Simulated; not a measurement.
# BrHoBi2O4, PBE +U: a self-consistent calculation at fixed positions

Program: an electronic-structure code (development build), plane waves with its own PAW datasets. The cell is a known structure type with other elements put in, at an estimated volume. It was generated, and needn't be a real material.

## Input

Lengths are in Å, energies in eV and positions fractional. Keys for the starting density, mixing and convergence are left out.

```yaml
crystal:
  lattice:
    - [3.856463, 0.0, 0.0]
    - [0.0, 3.856463, 0.0]
    - [0.0, 0.0, 9.071826]
  atoms:
    - { symbol: Br, position: [0.0, 0.0, 0.5] }
    - { symbol: Ho, position: [0.0, 0.0, 0.0] }
    - { symbol: Bi, position: [0.5, 0.5, 0.7256] }
    - { symbol: Bi, position: [0.5, 0.5, 0.2744] }
    - { symbol: O, position: [0.5, 0.0, 0.841] }
    - { symbol: O, position: [0.0, 0.5, 0.841] }
    - { symbol: O, position: [0.5, 0.0, 0.159] }
    - { symbol: O, position: [0.0, 0.5, 0.159] }
kpoints:
  mp_grid: { grid: [5, 5, 2], shift: [0.0, 0.0, 0.0] }
magnetization:
  spin_polarized: true
scf:
  occupations: { method: fermi_dirac }
hamiltonian:
  pseudopotentials: { kind: paw }
  xc: pbe
  hubbard:
    projectors: all-electron-ortho-atomic
    sites: [{ species: Ho, l: f, u: 4.76, j: 0.44 }]
    double_counting: amf
basis:
  ecutwfc: 420
```

## Result

- Free energy: -41175.1503 eV per cell, -5146.8938 eV per atom (its zero depends on the PAW datasets)
- Energy extrapolated to zero smearing: -41175.1502 eV per cell
- Valence electrons: 82
- k-points at the start of the run: 26 (the crystal's symmetry wasn't imposed)
- Spin: collinear, with every site's spin moment under 0.01 μB

Electrons near each atom are the smooth valence density's integral over a sphere (radii in Å: Br 1.40, Ho 1.40, Bi 1.40, O 0.95). The spheres may overlap, only waves up to 11 Å⁻¹ are summed, and the values aren't ionic charges.

| Atom | Electrons |
|---|---|
| Br 1 | 6.09 |
| Ho 2 | 18.78 |
| Bi 3 | 12.82 |
| Bi 4 | 12.82 |
| O 5 | 5.72 |
| O 6 | 5.72 |
| O 7 | 5.72 |
| O 8 | 5.72 |

Eigenvalues of the Hubbard occupation matrices (spin up; spin down):

- Ho 2 4f: 0.01 0.02 1.00 1.00 1.00 1.00 1.00; 0.01 0.02 1.00 1.00 1.00 1.00 1.00

Long-wave Fourier components of the smooth valence density, as its integral over the cell times exp(-iG·r), in electrons:

| h k l | d, Å | Re | Im |
|---|---|---|---|
| 0 0 1 | 9.072 | 21.7 | 0.00 |
| 0 0 2 | 4.536 | -8.07 | 0.00 |
| 0 1 0 | 3.857 | 0.28 | 0.00 |
| 1 0 0 | 3.857 | 0.28 | 0.00 |
| 0 1 1 | 3.549 | 14.1 | 0.00 |
| 0 1 -1 | 3.549 | 14.1 | 0.00 |
| 1 0 1 | 3.549 | 14.1 | 0.00 |
| 1 0 -1 | 3.549 | 14.1 | 0.00 |
| 0 0 3 | 3.024 | -0.38 | 0.00 |
| 0 1 2 | 2.938 | 30.6 | 0.00 |
| 0 1 -2 | 2.938 | 30.6 | 0.00 |
| 1 0 2 | 2.938 | 30.6 | 0.00 |
| 1 0 -2 | 2.938 | 30.6 | 0.00 |
| 1 1 0 | 2.727 | 12.0 | 0.00 |

This state isn't known to be the ground state. An open f shell has many self-consistent states, and a run often ends in a higher one.
